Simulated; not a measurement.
# Nd2Rb2O4, r2SCAN: a self-consistent calculation at fixed positions

Program: an electronic-structure code (development build), plane waves with its own PAW datasets. The cell is strained, with displaced atoms. It was generated, and needn't be a real material.

## Input

Lengths are in Å, energies in eV and positions fractional. Keys for the starting density, mixing and convergence are left out.

```yaml
crystal:
  lattice:
    - [5.392937, 3.113227, 0.000666]
    - [-1.797061, 3.112215, 8.9e-05]
    - [1.798163, 1.038225, 6.44569]
  atoms:
    - { symbol: Nd, position: [0.009778, 0.471484, 0.501835] }
    - { symbol: Nd, position: [0.480773, 0.000363, 0.510804] }
    - { symbol: Rb, position: [0.990844, 0.039117, 0.971291] }
    - { symbol: Rb, position: [0.51048, 0.502623, 0.016072] }
    - { symbol: O, position: [0.263734, 0.510627, 0.655712] }
    - { symbol: O, position: [0.801944, 0.024697, 0.651602] }
    - { symbol: O, position: [0.203337, 0.983522, 0.33491] }
    - { symbol: O, position: [0.726511, 0.513295, 0.334259] }
kpoints:
  mp_grid: { grid: [3, 5, 3], shift: [0.0, 0.5, 0.5] }
magnetization:
  spin_polarized: false
scf:
  occupations: { method: gaussian, width: 0.2681 }
  lower_state_search: standard
hamiltonian:
  pseudopotentials: { kind: paw }
  xc: r2scan
basis:
  ecutwfc: 500
```

## Result

- Free energy: -23526.1867 eV per cell, -2940.7733 eV per atom (its zero depends on the PAW datasets)
- Energy extrapolated to zero smearing: -23525.8840 eV per cell
- Valence electrons: 70
- k-points at the start of the run: 23
- Spin: not polarised

Electrons near each atom are the smooth valence density's integral over a sphere (radii in Å: Nd 1.40, Rb 1.40, O 0.95). The spheres may overlap, only waves up to 11 Å⁻¹ are summed, and the values aren't ionic charges.

| Atom | Electrons |
|---|---|
| Nd 1 | 11.90 |
| Nd 2 | 11.68 |
| Rb 3 | 7.52 |
| Rb 4 | 7.50 |
| O 5 | 5.77 |
| O 6 | 5.72 |
| O 7 | 5.71 |
| O 8 | 5.65 |

Long-wave Fourier components of the smooth valence density, as its integral over the cell times exp(-iG·r), in electrons:

| h k l | d, Å | Re | Im |
|---|---|---|---|
| 0 0 1 | 6.446 | -21.1 | 0.97 |
| 1 0 0 | 5.927 | 2.28 | -1.18 |
| 1 0 1 | 5.236 | -0.78 | 4.34 |
| 1 0 -1 | 3.818 | -1.69 | 0.80 |
| 0 1 0 | 3.594 | -0.06 | -2.11 |
| 1 0 2 | 3.286 | -1.24 | 2.26 |
| 0 0 2 | 3.223 | 14.8 | -1.08 |
| 0 1 1 | 3.139 | 0.97 | 1.59 |
| 0 1 -1 | 3.139 | -1.70 | -1.45 |
| 2 0 1 | 3.074 | -2.46 | 0.29 |
| 1 -1 0 | 3.073 | -2.02 | 1.97 |
| 1 1 0 | 3.073 | 0.08 | -2.98 |
| 2 0 0 | 2.963 | 4.54 | 0.41 |
| 1 -1 1 | 2.963 | 3.80 | -1.54 |

This state isn't known to be the ground state.
